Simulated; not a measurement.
# LaCo2B2, PBE: a self-consistent calculation at fixed positions

Program: an electronic-structure code (development build), plane waves with its own PAW datasets. The cell is disordered. It was generated, and needn't be a real material.

## Input

Lengths are in Å, energies in eV and positions fractional. Keys for the starting density, mixing and convergence are left out.

```yaml
crystal:
  lattice:
    - [3.860433, 0.129917, -0.287944]
    - [0.446754, 4.306913, -0.215989]
    - [-0.49744, -0.46026, 4.204728]
  atoms:
    - { symbol: La, position: [0.763071, 0.769983, 0.799303] }
    - { symbol: Co, position: [0.60252, 0.365052, 0.191322] }
    - { symbol: Co, position: [0.277757, 0.281967, 0.645961] }
    - { symbol: B, position: [0.272108, 0.777621, 0.278407] }
    - { symbol: B, position: [0.1207, 0.192415, 0.149703] }
kpoints:
  mp_grid: { grid: [5, 4, 4], shift: [0.5, 0.5, 0.5] }
magnetization:
  spin_polarized: false
scf:
  occupations: { method: fermi_dirac }
  lower_state_search: "off"
hamiltonian:
  pseudopotentials: { kind: paw }
  xc: pbe
basis:
  ecutwfc: 420
```

## Result

- Free energy: -16812.5158 eV per cell, -3362.5032 eV per atom (its zero depends on the PAW datasets)
- Energy extrapolated to zero smearing: -16812.4283 eV per cell
- Valence electrons: 51
- k-points at the start of the run: 40
- Spin: not polarised

Electrons near each atom are the smooth valence density's integral over a sphere (radii in Å: La 1.40, Co 1.39, B 1.15). The spheres may overlap, only waves up to 11 Å⁻¹ are summed, and the values aren't ionic charges.

| Atom | Electrons |
|---|---|
| La 1 | 8.46 |
| Co 2 | 17.09 |
| Co 3 | 16.79 |
| B 4 | 2.62 |
| B 5 | 2.87 |

Long-wave Fourier components of the smooth valence density, as its integral over the cell times exp(-iG·r), in electrons:

| h k l | d, Å | Re | Im |
|---|---|---|---|
| 0 1 0 | 4.247 | -10.6 | -18.6 |
| 0 0 1 | 4.134 | -0.78 | 0.43 |
| 1 0 0 | 3.777 | -12.0 | -2.77 |
| 0 1 -1 | 3.205 | 1.81 | -1.32 |
| 1 0 -1 | 3.067 | -12.5 | 3.92 |
| 1 1 0 | 2.992 | -2.49 | 6.26 |
| 0 1 1 | 2.768 | -3.13 | 9.56 |
| 1 1 -1 | 2.759 | 12.8 | 21.7 |
| 1 -1 0 | 2.679 | 16.0 | -10.9 |
| 1 0 1 | 2.574 | 9.56 | 16.9 |
| 1 -1 -1 | 2.281 | 4.91 | -13.6 |
| 1 -1 1 | 2.216 | -14.6 | 5.71 |
| 1 1 1 | 2.187 | 6.61 | -20.9 |
| 0 2 0 | 2.123 | -13.1 | 14.1 |

This state isn't known to be the ground state.
